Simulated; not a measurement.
# PBH4, a composed functional: a self-consistent calculation at fixed positions

Program: an electronic-structure code (development build), plane waves with its own PAW datasets. The cell is a known structure type with other elements put in, at an estimated volume. It was generated, and needn't be a real material.

## Input

Lengths are in Å, energies in eV and positions fractional. Keys for the starting density, mixing and convergence are left out.

```yaml
crystal:
  lattice:
    - [0.0, 4.173897, 0.0]
    - [4.173897, 0.0, 0.0]
    - [2.086949, 2.086949, -3.198832]
  atoms:
    - { symbol: P, position: [0.0, 0.0, 0.0] }
    - { symbol: B, position: [0.75, 0.25, 0.5] }
    - { symbol: H, position: [0.391, 0.269, 0.738] }
    - { symbol: H, position: [0.731, 0.129, 0.262] }
    - { symbol: H, position: [0.871, 0.993, 0.738] }
    - { symbol: H, position: [0.007, 0.609, 0.262] }
kpoints:
  mp_grid: { grid: [3, 3, 4], shift: [0, 0, 0] }
magnetization:
  spin_polarized: false
scf:
  occupations: { method: fermi_dirac, width: 0.052 }
hamiltonian:
  pseudopotentials: { kind: paw }
  xc:
    exchange: pbe
    correlation: pbe
    exx: [{ coeff: 0.322, omega: 0.504 }, { coeff: 0.061 }]
basis:
  ecutwfc: 420
```

## Result

The hybrid ran on the mesh above. Its free energy and density were then corrected to a 5×5×6 mesh, by adding the change that a PBE run showed between the two meshes.

- Free energy: -969.0316 eV per cell, -161.5053 eV per atom (its zero depends on the PAW datasets)
- Valence electrons: 12
- k-points at the start of the run: 19
- Spin: not polarised

Electrons near each atom are the smooth valence density's integral over a sphere (radii in Å: P 1.39, B 1.15, H 0.66). The spheres may overlap, only waves up to 11 Å⁻¹ are summed, and the values aren't ionic charges.

| Atom | Electrons |
|---|---|
| P 1 | 5.09 |
| B 2 | 2.95 |
| H 3 | 0.78 |
| H 4 | 0.78 |
| H 5 | 0.78 |
| H 6 | 0.78 |

Long-wave Fourier components of the smooth valence density, as its integral over the cell times exp(-iG·r), in electrons:

| h k l | d, Å | Re | Im |
|---|---|---|---|
| 0 1 0 | 3.496 | 2.83 | -2.42 |
| 0 1 1 | 3.496 | 2.84 | 2.42 |
| 1 0 0 | 3.496 | 2.83 | 2.42 |
| 1 0 1 | 3.496 | 2.83 | -2.42 |
| 0 0 1 | 3.199 | 0.24 | 0.00 |
| 1 1 1 | 2.951 | 0.24 | 0.00 |
| 1 -1 0 | 2.951 | 0.24 | 0.02 |
| 1 1 0 | 2.169 | 1.26 | 1.47 |
| 1 1 2 | 2.169 | 1.28 | -1.48 |
| 1 -1 1 | 2.169 | 1.26 | 1.48 |
| 1 -1 -1 | 2.169 | 1.26 | -1.48 |
| 0 2 1 | 2.087 | -0.02 | 0.01 |
| 2 0 1 | 2.087 | -0.02 | 0.01 |
| 0 1 2 | 1.899 | -0.11 | -0.04 |

This state isn't known to be the ground state.
